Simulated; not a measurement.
# La2Ni2N3B2, PBE: a self-consistent calculation at fixed positions

Program: an electronic-structure code (development build), plane waves with its own PAW datasets. The cell is a crystal's, with a point defect. It was generated, and needn't be a real material.

## Input

Lengths are in Å, energies in eV and positions fractional. Keys for the starting density, mixing and convergence are left out.

```yaml
crystal:
  lattice:
    - [-0.005952, 3.683003, -0.028183]
    - [3.743667, -0.005952, 0.058868]
    - [1.706573, 1.916219, -10.301137]
  atoms:
    - { symbol: La, position: [0.37214, 0.371334, 0.254948] }
    - { symbol: Ni, position: [0.246281, 0.733926, 0.506681] }
    - { symbol: Ni, position: [0.757367, 0.241846, 0.500301] }
    - { symbol: "N", position: [0.126337, 0.117292, 0.749863] }
    - { symbol: "N", position: [0.862791, 0.865201, 0.253825] }
    - { symbol: La, position: [0.003153, 0.994471, 0.999007] }
    - { symbol: "N", position: [0.491728, 0.513474, 0.001488] }
    - { symbol: B, position: [0.198675, 0.21293, 0.608253] }
    - { symbol: B, position: [0.788516, 0.795793, 0.383323] }
kpoints:
  mp_grid: { grid: [5, 5, 2], shift: [0.0, 0.0, 0.5] }
magnetization:
  spin_polarized: false
scf:
  occupations: { method: fermi_dirac }
  lower_state_search: "off"
hamiltonian:
  pseudopotentials: { kind: paw }
  xc: pbe
basis:
  ecutwfc: 420
```

## Result

- Free energy: -25647.5575 eV per cell, -2849.7286 eV per atom (its zero depends on the PAW datasets)
- Energy extrapolated to zero smearing: -25647.4950 eV per cell
- Valence electrons: 79
- k-points at the start of the run: 25
- Spin: not polarised

Electrons near each atom are the smooth valence density's integral over a sphere (radii in Å: La 1.40, Ni 1.38, N 1.02, B 1.15). The spheres may overlap, only waves up to 11 Å⁻¹ are summed, and the values aren't ionic charges.

| Atom | Electrons |
|---|---|
| La 1 | 8.34 |
| Ni 2 | 17.78 |
| Ni 3 | 17.79 |
| N 4 | 4.65 |
| N 5 | 5.17 |
| La 6 | 8.24 |
| N 7 | 4.65 |
| B 8 | 3.26 |
| B 9 | 3.71 |

Long-wave Fourier components of the smooth valence density, as its integral over the cell times exp(-iG·r), in electrons:

| h k l | d, Å | Re | Im |
|---|---|---|---|
| 0 0 1 | 10.312 | -24.9 | -9.14 |
| 0 0 2 | 5.156 | 28.6 | -0.64 |
| 0 1 0 | 3.703 | 3.24 | -3.09 |
| 0 1 1 | 3.662 | 4.70 | 4.63 |
| 1 0 1 | 3.635 | 4.21 | 3.72 |
| 1 0 0 | 3.616 | 4.78 | -3.83 |
| 0 0 3 | 3.437 | -17.5 | 6.58 |
| 0 1 -1 | 3.331 | -2.03 | -2.72 |
| 1 0 2 | 3.267 | -3.59 | 2.53 |
| 0 1 2 | 3.244 | -3.25 | 3.36 |
| 1 0 -1 | 3.226 | -5.13 | -3.57 |
| 0 1 -2 | 2.816 | -1.11 | 2.16 |
| 1 0 3 | 2.768 | 0.89 | -2.35 |
| 0 1 3 | 2.729 | -0.56 | -1.85 |

This state isn't known to be the ground state.
